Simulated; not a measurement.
# Ti4Cd2NBrH4, PBE: a self-consistent calculation at fixed positions

Program: an electronic-structure code (development build), plane waves with its own PAW datasets. The cell is a stack of two films. It was generated, and needn't be a real material.

## Input

Lengths are in Å, energies in eV and positions fractional. Keys for the starting density, mixing and convergence are left out.

```yaml
crystal:
  lattice:
    - [3.466341, -0.02289, 0.003698]
    - [-0.02289, 3.459837, -0.007043]
    - [0.016821, -0.032038, 15.786836]
  atoms:
    - { symbol: Ti, position: [0.568029, 0.431876, 0.154078], spin: 1.0 }
    - { symbol: Ti, position: [0.086028, 0.95497, 0.452236], spin: -1.0 }
    - { symbol: Ti, position: [0.09065, 0.905819, 0.249176], spin: 1.0 }
    - { symbol: Ti, position: [0.597129, 0.389549, 0.546156], spin: -1.0 }
    - { symbol: Cd, position: [0.11806, 0.927696, 0.05734], spin: 0.0 }
    - { symbol: Cd, position: [0.603302, 0.41198, 0.353588], spin: 0.0 }
    - { symbol: "N", position: [0.955399, 0.881899, 0.857092], spin: 0.0 }
    - { symbol: Br, position: [0.491299, 0.437681, 0.685417], spin: 0.0 }
    - { symbol: H, position: [0.141855, 0.07816, 0.89934], spin: 0.0 }
    - { symbol: H, position: [0.863496, 0.083532, 0.792238], spin: 0.0 }
    - { symbol: H, position: [0.12408, 0.779807, 0.795961], spin: 0.0 }
    - { symbol: H, position: [0.820664, 0.780697, 0.907557], spin: 0.0 }
kpoints:
  mp_grid: { grid: [5, 5, 2], shift: [0.0, 0.5, 0.0] }
magnetization:
  spin_polarized: true
scf:
  occupations: { method: gaussian, width: 0.0106 }
hamiltonian:
  pseudopotentials: { kind: paw }
  xc: pbe
basis:
  ecutwfc: 420
```

## Result

- Free energy: -29735.8765 eV per cell, -2477.9897 eV per atom (its zero depends on the PAW datasets)
- Energy extrapolated to zero smearing: -29735.8765 eV per cell
- Valence electrons: 104
- k-points at the start of the run: 26
- Spin: collinear
- Total spin moment of the cell: about 0.3 μB

Electrons near each atom are the smooth valence density's integral over a sphere (radii in Å: Ti 1.40, Cd 1.40, N 1.02, Br 1.40, H 0.66). The spheres may overlap, only waves up to 11 Å⁻¹ are summed, and the values aren't ionic charges. The spin moments are the program's own, from other spheres that don't overlap.

| Atom | Electrons | Spin moment, μB |
|---|---|---|
| Ti 1 | 10.76 | 0.05 |
| Ti 2 | 10.79 | 0.05 |
| Ti 3 | 10.75 | 0.09 |
| Ti 4 | 10.96 | 0.02 |
| Cd 5 | 18.82 | 0.00 |
| Cd 6 | 18.97 | 0.01 |
| N 7 | 5.28 | 0.00 |
| Br 8 | 6.23 | 0.00 |
| H 9 | 0.75 | 0.00 |
| H 10 | 0.60 | 0.00 |
| H 11 | 0.68 | 0.00 |
| H 12 | 0.98 | 0.00 |

Long-wave Fourier components of the smooth valence density, as its integral over the cell times exp(-iG·r), in electrons:

| h k l | d, Å | Re | Im |
|---|---|---|---|
| 0 0 1 | 15.787 | -6.76 | -31.1 |
| 0 0 2 | 7.893 | 6.33 | -1.85 |
| 0 0 3 | 5.262 | 1.21 | -13.8 |
| 0 0 4 | 3.947 | -6.50 | -15.0 |
| 1 0 0 | 3.466 | 0.30 | -0.63 |
| 0 1 0 | 3.460 | 2.31 | -1.31 |
| 1 0 1 | 3.387 | 15.8 | -10.8 |
| 1 0 -1 | 3.384 | 18.2 | -13.9 |
| 0 1 -1 | 3.382 | 19.0 | 13.1 |
| 0 1 1 | 3.377 | 16.6 | 14.7 |
| 1 0 2 | 3.176 | -0.18 | -3.57 |
| 0 1 -2 | 3.173 | 10.2 | 1.91 |
| 1 0 -2 | 3.171 | 16.0 | -8.49 |
| 0 1 2 | 3.164 | 11.8 | 0.73 |

This state isn't known to be the ground state.
